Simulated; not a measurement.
# Ce3Zn6Mg3, PBE: a self-consistent calculation at fixed positions

Program: an electronic-structure code (development build), plane waves with its own PAW datasets. The cell is a slab in vacuum. It was generated, and needn't be a real material.

## Input

Lengths are in Å, energies in eV and positions fractional. Keys for the starting density, mixing and convergence are left out.

```yaml
crystal:
  lattice:
    - [4.923725, 0.0, 0.0]
    - [-0.067233, -6.989853, 0.0]
    - [0.0, 0.0, 16.666455]
  atoms:
    - { symbol: Ce, position: [0.684863, 0.299495, 0.073034] }
    - { symbol: Ce, position: [0.285926, 0.76123, 0.232117] }
    - { symbol: Ce, position: [0.730493, 0.27676, 0.378382] }
    - { symbol: Zn, position: [0.214363, 0.541115, 0.060781] }
    - { symbol: Zn, position: [0.759743, 0.01836, 0.226965] }
    - { symbol: Zn, position: [0.225818, 0.509296, 0.384379] }
    - { symbol: Zn, position: [0.292469, 0.010637, 0.08551] }
    - { symbol: Zn, position: [0.719398, 0.490345, 0.206134] }
    - { symbol: Zn, position: [0.270983, 0.98718, 0.383275] }
    - { symbol: Mg, position: [0.728493, 0.717419, 0.077556] }
    - { symbol: Mg, position: [0.252916, 0.219823, 0.225142] }
    - { symbol: Mg, position: [0.752757, 0.715754, 0.357343] }
kpoints:
  mp_grid: { grid: [4, 3, 1], shift: [0.5, 0.5, 0.0] }
magnetization:
  spin_polarized: false
scf:
  occupations: { method: fermi_dirac }
  lower_state_search: "off"
hamiltonian:
  pseudopotentials: { kind: paw }
  xc: pbe
basis:
  ecutwfc: 420
```

## Result

- Free energy: -45409.8965 eV per cell, -3784.1580 eV per atom (its zero depends on the PAW datasets)
- Energy extrapolated to zero smearing: -45409.4640 eV per cell
- Valence electrons: 138
- k-points at the start of the run: 6
- Spin: not polarised

Electrons near each atom are the smooth valence density's integral over a sphere (radii in Å: Ce 1.40, Zn 1.40, Mg 1.40). The spheres may overlap, only waves up to 11 Å⁻¹ are summed, and the values aren't ionic charges.

| Atom | Electrons |
|---|---|
| Ce 1 | 9.45 |
| Ce 2 | 9.38 |
| Ce 3 | 9.34 |
| Zn 4 | 11.15 |
| Zn 5 | 11.21 |
| Zn 6 | 11.17 |
| Zn 7 | 11.15 |
| Zn 8 | 11.37 |
| Zn 9 | 11.06 |
| Mg 10 | 8.97 |
| Mg 11 | 8.92 |
| Mg 12 | 8.94 |

Long-wave Fourier components of the smooth valence density, as its integral over the cell times exp(-iG·r), in electrons:

| h k l | d, Å | Re | Im |
|---|---|---|---|
| 0 0 1 | 16.666 | 15.9 | -96.0 |
| 0 0 2 | 8.333 | -13.7 | -6.20 |
| 0 1 0 | 6.990 | -5.88 | 1.55 |
| 0 1 1 | 6.446 | -2.43 | 1.62 |
| 0 1 -1 | 6.446 | -4.29 | 0.57 |
| 0 0 3 | 5.556 | 13.5 | -32.4 |
| 0 1 2 | 5.355 | -9.01 | 1.05 |
| 0 1 -2 | 5.355 | -7.05 | 1.01 |
| 1 0 0 | 4.923 | -8.79 | -4.45 |
| 1 0 1 | 4.722 | -3.53 | 8.53 |
| 1 0 -1 | 4.722 | -4.96 | -3.73 |
| 0 1 3 | 4.349 | -1.35 | 14.8 |
| 0 1 -3 | 4.349 | -8.58 | -2.82 |
| 1 0 2 | 4.239 | 6.08 | -5.61 |

This state isn't known to be the ground state.
